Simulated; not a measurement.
# WC, PBE: a self-consistent calculation at fixed positions

Program: an electronic-structure code (development build), plane waves with its own PAW datasets. The cell is a known structure type with other elements put in, then strained and with its atoms displaced. It was generated, and needn't be a real material.

## Input

Lengths are in Å, energies in eV and positions fractional. Keys for the starting density, mixing and convergence are left out.

```yaml
crystal:
  lattice:
    - [0.01917, 2.23572, 2.231887]
    - [2.248206, 0.011349, 2.239708]
    - [2.254802, 2.250136, 0.004753]
  atoms:
    - { symbol: W, position: [0.998821, 0.012262, 0.976699] }
    - { symbol: C, position: [0.492026, 0.46891, 0.507586] }
kpoints:
  mp_grid: { grid: [7, 7, 7], shift: [0.5, 0.0, 0.5] }
magnetization:
  spin_polarized: false
scf:
  occupations: { method: fermi_dirac }
  lower_state_search: "off"
hamiltonian:
  pseudopotentials: { kind: paw }
  xc: pbe
basis:
  ecutwfc: 420
```

## Result

- Free energy: -10635.0328 eV per cell, -5317.5164 eV per atom (its zero depends on the PAW datasets)
- Energy extrapolated to zero smearing: -10635.0101 eV per cell
- Valence electrons: 18
- k-points at the start of the run: 172
- Spin: not polarised

Electrons near each atom are the smooth valence density's integral over a sphere (radii in Å: W 1.40, C 1.06). The spheres may overlap, only waves up to 11 Å⁻¹ are summed, and the values aren't ionic charges.

| Atom | Electrons |
|---|---|
| W 1 | 12.63 |
| C 2 | 4.02 |

Long-wave Fourier components of the smooth valence density, as its integral over the cell times exp(-iG·r), in electrons:

| h k l | d, Å | Re | Im |
|---|---|---|---|
| 1 1 1 | 2.597 | 4.10 | 0.06 |
| 0 0 1 | 2.590 | 3.99 | 1.01 |
| 0 1 0 | 2.580 | 4.06 | -0.89 |
| 1 0 0 | 2.568 | 4.01 | -0.06 |
| 0 1 1 | 2.242 | 6.34 | 0.56 |
| 1 0 1 | 2.237 | 6.29 | 0.74 |
| 1 1 0 | 2.233 | 6.26 | 0.04 |
| 1 1 2 | 1.593 | 2.74 | 0.57 |
| 1 2 1 | 1.587 | 2.71 | 0.25 |
| 0 1 -1 | 1.582 | 2.66 | -0.31 |
| 2 1 1 | 1.579 | 2.68 | 0.33 |
| 1 0 -1 | 1.578 | 2.69 | -0.22 |
| 1 -1 0 | 1.575 | 2.69 | 0.08 |
| 1 2 2 | 1.357 | 1.00 | 0.09 |

This state isn't known to be the ground state.
